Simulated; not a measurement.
# Eu2Cl4, r2SCAN: a self-consistent calculation at fixed positions

Program: an electronic-structure code (development build), plane waves with its own PAW datasets. The cell is a known structure type with other elements put in, at an estimated volume. It was generated, and needn't be a real material.

## Input

Lengths are in Å, energies in eV and positions fractional. Keys for the starting density, mixing and convergence are left out.

```yaml
crystal:
  lattice:
    - [3.38358583, 3.38358583, 0.0]
    - [-3.38358583, 3.38358583, 0.0]
    - [0.0, 0.0, 6.76717166]
  atoms:
    - { symbol: Eu, position: [0.0, 0.0, 0.0], spin: 7.0 }
    - { symbol: Eu, position: [0.5, 0.5, 0.5], spin: 7.0 }
    - { symbol: Cl, position: [0.5, 0.0, 0.25] }
    - { symbol: Cl, position: [0.0, 0.5, 0.75] }
    - { symbol: Cl, position: [0.5, 0.0, 0.75] }
    - { symbol: Cl, position: [0.0, 0.5, 0.25] }
kpoints:
  mp_grid: { grid: [4, 4, 3], shift: [0.0, 0.0, 0.0] }
magnetization:
  spin_polarized: true
scf:
  occupations: { method: fermi_dirac, width: 0.0266 }
hamiltonian:
  pseudopotentials: { kind: paw }
  xc: r2scan
basis:
  ecutwfc: 500
```

## Result

- Free energy: -21910.8611 eV per cell, -3651.8102 eV per atom (its zero depends on the PAW datasets)
- Energy extrapolated to zero smearing: -21910.8611 eV per cell
- Valence electrons: 62
- k-points at the start of the run: 12
- Spin: collinear
- Total spin moment of the cell: about 14.0 μB

Electrons near each atom are the smooth valence density's integral over a sphere (radii in Å: Eu 1.40, Cl 1.28). The spheres may overlap, only waves up to 11 Å⁻¹ are summed, and the values aren't ionic charges. The spin moments are the program's own, from other spheres that don't overlap.

| Atom | Electrons | Spin moment, μB |
|---|---|---|
| Eu 1 | 14.83 | 6.88 |
| Eu 2 | 14.83 | 6.88 |
| Cl 3 | 6.31 | -0.02 |
| Cl 4 | 6.31 | -0.02 |
| Cl 5 | 6.31 | -0.02 |
| Cl 6 | 6.31 | -0.02 |

Long-wave Fourier components of the smooth valence density, as the integral over the cell of the density times exp(-iG·r), in electrons:

| h k l | d, Å | Re | Im |
|---|---|---|---|
| 0 1 1 | 3.907 | 23.7 | 0.00 |
| 0 1 -1 | 3.907 | 23.7 | 0.00 |
| 1 0 1 | 3.907 | 23.7 | 0.00 |
| 1 0 -1 | 3.907 | 23.7 | 0.00 |
| 0 0 2 | 3.384 | 4.96 | 0.00 |
| 1 1 0 | 3.384 | 4.96 | 0.00 |
| 1 -1 0 | 3.384 | 4.96 | 0.00 |
| 0 2 0 | 2.393 | 25.1 | 0.00 |
| 1 1 2 | 2.393 | 25.1 | 0.00 |
| 1 1 -2 | 2.393 | 25.1 | 0.00 |
| 1 -1 2 | 2.393 | 25.1 | 0.00 |
| 1 -1 -2 | 2.393 | 25.1 | 0.00 |
| 2 0 0 | 2.393 | 25.1 | 0.00 |
| 0 1 3 | 2.040 | 12.6 | 0.00 |

This state isn't known to be the ground state.
